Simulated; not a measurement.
# Cs2I2Al2Cl2, PBE: a self-consistent calculation at fixed positions

Program: an electronic-structure code (development build), plane waves with its own PAW datasets. The cell is a known structure type with other elements put in, at an estimated volume. It was generated, and needn't be a real material.

## Input

Lengths are in Å, energies in eV and positions fractional. Keys for the starting density, mixing and convergence are left out.

```yaml
crystal:
  lattice:
    - [4.738022, 0.0, 0.0]
    - [2.369011, -7.67972, 0.0]
    - [0.0, 0.0, -7.491095]
  atoms:
    - { symbol: Cs, position: [0.39647, 0.20706, 0.25] }
    - { symbol: Cs, position: [0.60353, 0.79294, 0.75] }
    - { symbol: I, position: [0.29755, 0.4049, 0.75] }
    - { symbol: I, position: [0.70245, 0.5951, 0.25] }
    - { symbol: Al, position: [0.88317, 0.23366, 0.75] }
    - { symbol: Al, position: [0.11683, 0.76634, 0.25] }
    - { symbol: Cl, position: [0.0, 0.0, 0.5] }
    - { symbol: Cl, position: [0.0, 0.0, 0.0] }
kpoints:
  mp_grid: { grid: [4, 3, 3], shift: [0.0, 0.5, 0.0] }
magnetization:
  spin_polarized: false
scf:
  occupations: { method: gaussian, width: 0.0974 }
  lower_state_search: "off"
hamiltonian:
  pseudopotentials: { kind: paw }
  xc: pbe
basis:
  ecutwfc: 420
```

## Result

- Free energy: -29606.8292 eV per cell, -3700.8536 eV per atom (its zero depends on the PAW datasets)
- Energy extrapolated to zero smearing: -29606.8258 eV per cell
- Valence electrons: 72
- k-points at the start of the run: 14
- Spin: not polarised

Electrons near each atom are the smooth valence density's integral over a sphere (radii in Å: Cs 1.40, I 1.40, Al 1.40, Cl 1.28). The spheres may overlap, only waves up to 11 Å⁻¹ are summed, and the values aren't ionic charges.

| Atom | Electrons |
|---|---|
| Cs 1 | 6.70 |
| Cs 2 | 6.70 |
| I 3 | 15.17 |
| I 4 | 15.17 |
| Al 5 | 1.97 |
| Al 6 | 1.97 |
| Cl 7 | 6.24 |
| Cl 8 | 6.24 |

Long-wave Fourier components of the smooth valence density, as its integral over the cell times exp(-iG·r), in electrons:

| h k l | d, Å | Re | Im |
|---|---|---|---|
| 0 1 0 | 7.680 | -8.68 | 0.00 |
| 0 1 1 | 5.362 | 7.75 | 0.00 |
| 0 1 -1 | 5.362 | -7.75 | 0.00 |
| 1 0 0 | 4.527 | -3.61 | 0.00 |
| 1 1 0 | 4.527 | -3.61 | 0.00 |
| 1 0 1 | 3.875 | 16.4 | 0.00 |
| 1 0 -1 | 3.875 | -16.4 | 0.00 |
| 1 1 1 | 3.875 | -16.4 | 0.00 |
| 1 1 -1 | 3.875 | 16.4 | 0.00 |
| 0 2 0 | 3.840 | 8.51 | 0.00 |
| 0 0 2 | 3.745 | -25.3 | 0.00 |
| 1 2 0 | 3.477 | 28.1 | 0.00 |
| 1 -1 0 | 3.477 | 28.1 | 0.00 |
| 0 2 1 | 3.417 | -24.6 | 0.00 |

This state isn't known to be the ground state.
